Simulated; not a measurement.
# Ho2B4C4, PBE: a self-consistent calculation at fixed positions

Program: an electronic-structure code (development build), plane waves with its own PAW datasets. The cell is strained, with displaced atoms. It was generated, and needn't be a real material.

## Input

Lengths are in Å, energies in eV and positions fractional. Keys for the starting density, mixing and convergence are left out.

```yaml
crystal:
  lattice:
    - [5.388727, -0.007384, -0.028651]
    - [-0.007384, 5.377562, 0.0029]
    - [-0.018968, 0.00192, 3.585198]
  atoms:
    - { symbol: Ho, position: [0.988293, 0.004392, 0.985051] }
    - { symbol: Ho, position: [0.492656, 0.494305, 0.990433] }
    - { symbol: B, position: [0.356138, 0.859422, 0.512949] }
    - { symbol: B, position: [0.132781, 0.358885, 0.50284] }
    - { symbol: B, position: [0.639692, 0.12762, 0.509758] }
    - { symbol: B, position: [0.861097, 0.633495, 0.494002] }
    - { symbol: C, position: [0.164028, 0.660377, 0.492002] }
    - { symbol: C, position: [0.344535, 0.170758, 0.500384] }
    - { symbol: C, position: [0.837558, 0.324553, 0.515243] }
    - { symbol: C, position: [0.659727, 0.840576, 0.500001] }
kpoints:
  mp_grid: { grid: [4, 4, 5], shift: [0.5, 0.0, 0.5] }
magnetization:
  spin_polarized: false
scf:
  occupations: { method: fermi_dirac }
  lower_state_search: "off"
hamiltonian:
  pseudopotentials: { kind: paw }
  xc: pbe
basis:
  ecutwfc: 420
```

## Result

- Free energy: -24265.4272 eV per cell, -2426.5427 eV per atom (its zero depends on the PAW datasets)
- Energy extrapolated to zero smearing: -24264.7781 eV per cell
- Valence electrons: 70
- k-points at the start of the run: 40
- Spin: not polarised

Electrons near each atom are the smooth valence density's integral over a sphere (radii in Å: Ho 1.40, B 1.15, C 1.06). The spheres may overlap, only waves up to 11 Å⁻¹ are summed, and the values aren't ionic charges.

| Atom | Electrons |
|---|---|
| Ho 1 | 19.06 |
| Ho 2 | 19.04 |
| B 3 | 3.70 |
| B 4 | 3.77 |
| B 5 | 3.94 |
| B 6 | 3.59 |
| C 7 | 4.29 |
| C 8 | 4.24 |
| C 9 | 4.29 |
| C 10 | 4.29 |

Long-wave Fourier components of the smooth valence density, as its integral over the cell times exp(-iG·r), in electrons:

| h k l | d, Å | Re | Im |
|---|---|---|---|
| 1 0 0 | 5.388 | -0.11 | 0.54 |
| 0 1 0 | 5.378 | 0.19 | -1.37 |
| 1 -1 0 | 3.812 | 24.8 | 2.23 |
| 1 1 0 | 3.801 | 25.1 | 2.30 |
| 0 0 1 | 3.585 | 12.0 | 2.71 |
| 1 0 -1 | 2.999 | 0.31 | -0.04 |
| 0 1 1 | 2.984 | 0.25 | -0.11 |
| 0 1 -1 | 2.982 | -0.58 | -1.24 |
| 1 0 1 | 2.970 | -0.25 | 0.72 |
| 2 0 0 | 2.694 | 20.2 | 3.02 |
| 0 2 0 | 2.689 | 19.9 | 0.10 |
| 1 -1 -1 | 2.622 | 28.8 | -0.63 |
| 1 1 -1 | 2.617 | 28.1 | -0.67 |
| 1 -1 1 | 2.601 | 28.2 | 2.65 |

This state isn't known to be the ground state.
